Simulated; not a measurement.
# I6Re2, r2SCAN: a self-consistent calculation at fixed positions

Program: an electronic-structure code (development build), plane waves with its own PAW datasets. The cell is a known structure type with other elements put in, at an estimated volume. It was generated, and needn't be a real material.

## Input

Lengths are in Å, energies in eV and positions fractional. Keys for the starting density, mixing and convergence are left out.

```yaml
crystal:
  lattice:
    - [7.088729, 0.0, 0.0]
    - [-3.544365, 6.139021, 0.0]
    - [-3.544365, 2.04634, 7.347457]
  atoms:
    - { symbol: I, position: [0.40607, 0.24044, 0.25734] }
    - { symbol: I, position: [0.75956, 0.90829, 0.25734] }
    - { symbol: I, position: [0.09171, 0.59393, 0.25734] }
    - { symbol: I, position: [0.59393, 0.75956, 0.74266] }
    - { symbol: I, position: [0.24044, 0.09171, 0.74266] }
    - { symbol: I, position: [0.90829, 0.40607, 0.74266] }
    - { symbol: Re, position: [0.05252, 0.94748, 0.15756] }
    - { symbol: Re, position: [0.94748, 0.05252, 0.84244] }
kpoints:
  mp_grid: { grid: [3, 3, 3], shift: [0.0, 0.0, 0.5] }
magnetization:
  spin_polarized: false
scf:
  occupations: { method: gaussian, width: 0.0331 }
  lower_state_search: "off"
hamiltonian:
  pseudopotentials: { kind: paw }
  xc: r2scan
basis:
  ecutwfc: 500
```

## Result

- Free energy: -66927.7672 eV per cell, -8365.9709 eV per atom (its zero depends on the PAW datasets)
- Energy extrapolated to zero smearing: -66927.7642 eV per cell
- Valence electrons: 132
- k-points at the start of the run: 6
- Spin: not polarised

Electrons near each atom are the smooth valence density's integral over a sphere (radii in Å: I 1.40, Re 1.40). The spheres may overlap, only waves up to 11 Å⁻¹ are summed, and the values aren't ionic charges.

| Atom | Electrons |
|---|---|
| I 1 | 15.22 |
| I 2 | 15.22 |
| I 3 | 15.22 |
| I 4 | 15.22 |
| I 5 | 15.22 |
| I 6 | 15.22 |
| Re 7 | 14.20 |
| Re 8 | 14.20 |

Long-wave Fourier components of the smooth valence density, as its integral over the cell times exp(-iG·r), in electrons:

| h k l | d, Å | Re | Im |
|---|---|---|---|
| 0 0 1 | 7.348 | 10.5 | 0.00 |
| 0 1 0 | 5.914 | 25.8 | 0.00 |
| 1 0 0 | 5.914 | 25.8 | 0.00 |
| 1 -1 -1 | 5.914 | 25.8 | 0.00 |
| 1 0 -1 | 5.363 | 22.0 | 0.00 |
| 0 1 1 | 5.363 | 22.0 | 0.00 |
| 1 -1 0 | 5.363 | 22.0 | 0.00 |
| 0 1 -1 | 4.101 | 2.62 | 0.00 |
| 1 0 1 | 4.101 | 2.62 | 0.00 |
| 1 -1 -2 | 4.101 | 2.62 | 0.00 |
| 0 0 2 | 3.674 | -77.6 | 0.00 |
| 1 0 -2 | 3.581 | -3.27 | 0.00 |
| 0 1 2 | 3.581 | -3.27 | 0.00 |
| 1 -1 1 | 3.581 | -3.27 | 0.00 |

This state isn't known to be the ground state.
